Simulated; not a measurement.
# Ir2SrAl2, r2SCAN: a self-consistent calculation at fixed positions

Program: an electronic-structure code (development build), plane waves with its own PAW datasets. The cell is a known structure type with other elements put in, at an estimated volume. It was generated, and needn't be a real material.

## Input

Lengths are in Å, energies in eV and positions fractional. Keys for the starting density, mixing and convergence are left out.

```yaml
crystal:
  lattice:
    - [0.0, 3.948389, 0.0]
    - [3.948389, 0.0, 0.0]
    - [1.974195, 1.974195, -4.953192]
  atoms:
    - { symbol: Ir, position: [0.378, 0.378, 0.244] }
    - { symbol: Ir, position: [0.622, 0.622, 0.756] }
    - { symbol: Sr, position: [0.0, 0.0, 0.0] }
    - { symbol: Al, position: [0.75, 0.25, 0.5] }
    - { symbol: Al, position: [0.25, 0.75, 0.5] }
kpoints:
  mp_grid: { grid: [5, 5, 4], shift: [0.5, 0.5, 0.5] }
magnetization:
  spin_polarized: false
scf:
  occupations: { method: gaussian, width: 0.0701 }
  lower_state_search: "off"
hamiltonian:
  pseudopotentials: { kind: paw }
  xc: r2scan
basis:
  ecutwfc: 500
```

## Result

- Free energy: -28535.1246 eV per cell, -5707.0249 eV per atom (its zero depends on the PAW datasets)
- Energy extrapolated to zero smearing: -28535.1223 eV per cell
- Valence electrons: 50
- k-points at the start of the run: 30
- Spin: not polarised

Electrons near each atom are the smooth valence density's integral over a sphere (radii in Å: Ir 1.40, Sr 1.40, Al 1.40). The spheres may overlap, only waves up to 11 Å⁻¹ are summed, and the values aren't ionic charges.

| Atom | Electrons |
|---|---|
| Ir 1 | 16.67 |
| Ir 2 | 16.67 |
| Sr 3 | 8.33 |
| Al 4 | 3.19 |
| Al 5 | 3.19 |

Long-wave Fourier components of the smooth valence density, as its integral over the cell times exp(-iG·r), in electrons:

| h k l | d, Å | Re | Im |
|---|---|---|---|
| 0 0 1 | 4.953 | 4.79 | 0.00 |
| 0 1 1 | 3.668 | -11.3 | 0.00 |
| 1 0 1 | 3.668 | -11.3 | 0.00 |
| 0 1 0 | 3.668 | -11.3 | 0.00 |
| 1 0 0 | 3.668 | -11.3 | 0.00 |
| 1 1 1 | 2.792 | 22.1 | 0.00 |
| 1 -1 0 | 2.792 | 22.1 | 0.00 |
| 0 1 2 | 2.533 | 14.9 | 0.00 |
| 1 0 2 | 2.533 | 14.9 | 0.00 |
| 0 1 -1 | 2.533 | 14.9 | 0.00 |
| 1 0 -1 | 2.533 | 14.9 | 0.00 |
| 0 0 2 | 2.477 | -12.2 | 0.00 |
| 1 -1 -1 | 2.432 | 4.19 | 0.00 |
| 1 1 2 | 2.432 | 4.19 | 0.00 |

This state isn't known to be the ground state.
